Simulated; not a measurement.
# Cl12Tl2Ag, a composed functional: a self-consistent calculation at fixed positions

Program: an electronic-structure code (development build), plane waves with its own PAW datasets. The cell is a known structure type with other elements put in, at an estimated volume. It was generated, and needn't be a real material.

## Input

Lengths are in Å, energies in eV and positions fractional. Keys for the starting density, mixing and convergence are left out.

```yaml
crystal:
  lattice:
    - [6.396987, 0.0, 0.0]
    - [2.881868, 6.202773, 0.0]
    - [0.204525, 2.810298, 10.583949]
  atoms:
    - { symbol: Cl, position: [0.323, 0.245, 0.223] }
    - { symbol: Cl, position: [0.677, 0.755, 0.777] }
    - { symbol: Cl, position: [0.134, 0.789, 0.286] }
    - { symbol: Cl, position: [0.866, 0.211, 0.714] }
    - { symbol: Cl, position: [0.682, 0.764, 0.126] }
    - { symbol: Cl, position: [0.318, 0.236, 0.874] }
    - { symbol: Cl, position: [0.771, 0.237, 0.37] }
    - { symbol: Cl, position: [0.229, 0.763, 0.63] }
    - { symbol: Tl, position: [0.7261, 0.01872, 0.22639] }
    - { symbol: Tl, position: [0.2739, 0.98128, 0.77361] }
    - { symbol: Cl, position: [0.684, 0.773, 0.427] }
    - { symbol: Cl, position: [0.316, 0.227, 0.573] }
    - { symbol: Cl, position: [0.8, 0.25, 0.048] }
    - { symbol: Cl, position: [0.2, 0.75, 0.952] }
    - { symbol: Ag, position: [0.5, 0.5, 0.5] }
kpoints:
  mp_grid: { grid: [3, 3, 2], shift: [0.5, 0.0, 0.5] }
magnetization:
  spin_polarized: false
scf:
  occupations: { method: fermi_dirac }
  lower_state_search: "off"
hamiltonian:
  pseudopotentials: { kind: paw }
  xc: { exchange: rpbe, correlation: lyp }
basis:
  ecutwfc: 420
```

## Result

- Free energy: -43498.2276 eV per cell, -2899.8818 eV per atom (its zero depends on the PAW datasets)
- Energy extrapolated to zero smearing: -43497.8188 eV per cell
- Valence electrons: 129
- k-points at the start of the run: 9
- Spin: not polarised

Electrons near each atom are the smooth valence density's integral over a sphere (radii in Å: Cl 1.28, Tl 1.40, Ag 1.40). The spheres may overlap, only waves up to 11 Å⁻¹ are summed, and the values aren't ionic charges.

| Atom | Electrons |
|---|---|
| Cl 1 | 6.12 |
| Cl 2 | 6.12 |
| Cl 3 | 6.14 |
| Cl 4 | 6.14 |
| Cl 5 | 6.12 |
| Cl 6 | 6.12 |
| Cl 7 | 6.14 |
| Cl 8 | 6.14 |
| Tl 9 | 11.53 |
| Tl 10 | 11.53 |
| Cl 11 | 6.14 |
| Cl 12 | 6.14 |
| Cl 13 | 6.12 |
| Cl 14 | 6.12 |
| Ag 15 | 17.75 |

Long-wave Fourier components of the smooth valence density, as its integral over the cell times exp(-iG·r), in electrons:

| h k l | d, Å | Re | Im |
|---|---|---|---|
| 0 0 1 | 10.584 | -14.3 | 0.00 |
| 0 1 0 | 5.995 | 11.3 | 0.00 |
| 0 1 1 | 5.907 | 16.3 | 0.00 |
| 1 0 0 | 5.776 | -21.5 | 0.00 |
| 1 1 0 | 5.506 | 15.8 | 0.00 |
| 0 0 2 | 5.292 | -8.50 | 0.00 |
| 1 0 -1 | 5.283 | -8.36 | 0.00 |
| 1 1 1 | 5.206 | 8.57 | 0.00 |
| 1 0 1 | 4.881 | 39.7 | 0.00 |
| 0 1 -1 | 4.723 | 18.0 | 0.00 |
| 1 1 -1 | 4.616 | -37.3 | 0.00 |
| 0 1 2 | 4.595 | -36.9 | 0.00 |
| 1 1 2 | 4.129 | 19.6 | 0.00 |
| 1 0 -2 | 4.098 | -16.7 | 0.00 |

This state isn't known to be the ground state.
